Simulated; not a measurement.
# STh, HSE06: a self-consistent calculation at fixed positions

Program: an electronic-structure code (development build), plane waves with its own PAW datasets. The cell matches entry 1538652 of the Crystallography Open Database, at 1.025 times its volume per atom.

## Input

Lengths are in Å, energies in eV and positions fractional. Keys for the starting density, mixing and convergence are left out.

```yaml
crystal:
  lattice:
    - [0.0, 2.858884, 2.858884]
    - [2.858884, 0.0, 2.858884]
    - [2.858884, 2.858884, 0.0]
  atoms:
    - { symbol: S, position: [0.0, 0.0, 0.0] }
    - { symbol: Th, position: [0.5, 0.5, 0.5] }
kpoints:
  mp_grid: { grid: [3, 3, 3], shift: [0, 0, 0] }
magnetization:
  spin_polarized: false
scf:
  occupations: { method: fermi_dirac }
hamiltonian:
  pseudopotentials: { kind: paw }
  xc: hse06
basis:
  ecutwfc: 420
```

## Result

The hybrid ran on the mesh above. Its free energy and density were then corrected to a 5×5×5 mesh, by adding the change that a PBE run showed between the two meshes.

- Free energy: -14142.4066 eV per cell, -7071.2033 eV per atom (its zero depends on the PAW datasets)
- Valence electrons: 18
- k-points at the start of the run: 4
- Spin: not polarised

Electrons near each atom are the smooth valence density's integral over a sphere (radii in Å: S 1.32, Th 1.40). The spheres may overlap, only waves up to 11 Å⁻¹ are summed, and the values aren't ionic charges.

| Atom | Electrons |
|---|---|
| S 1 | 5.60 |
| Th 2 | 8.56 |

Long-wave Fourier components of the smooth valence density, as its integral over the cell times exp(-iG·r), in electrons:

| h k l | d, Å | Re | Im |
|---|---|---|---|
| 0 0 1 | 3.301 | -1.47 | 0.00 |
| 0 1 0 | 3.301 | -1.47 | 0.00 |
| 1 0 0 | 3.301 | -1.47 | 0.00 |
| 1 1 1 | 3.301 | -1.47 | 0.00 |
| 0 1 1 | 2.859 | 5.76 | 0.00 |
| 1 0 1 | 2.859 | 5.76 | 0.00 |
| 1 1 0 | 2.859 | 5.76 | 0.00 |
| 0 1 -1 | 2.022 | 1.94 | 0.00 |
| 1 0 -1 | 2.022 | 1.94 | 0.00 |
| 1 1 2 | 2.022 | 1.94 | 0.00 |
| 1 2 1 | 2.022 | 1.94 | 0.00 |
| 1 -1 0 | 2.022 | 1.94 | 0.00 |
| 2 1 1 | 2.022 | 1.94 | 0.00 |
| 0 1 2 | 1.724 | -0.05 | 0.00 |

This state isn't known to be the ground state.
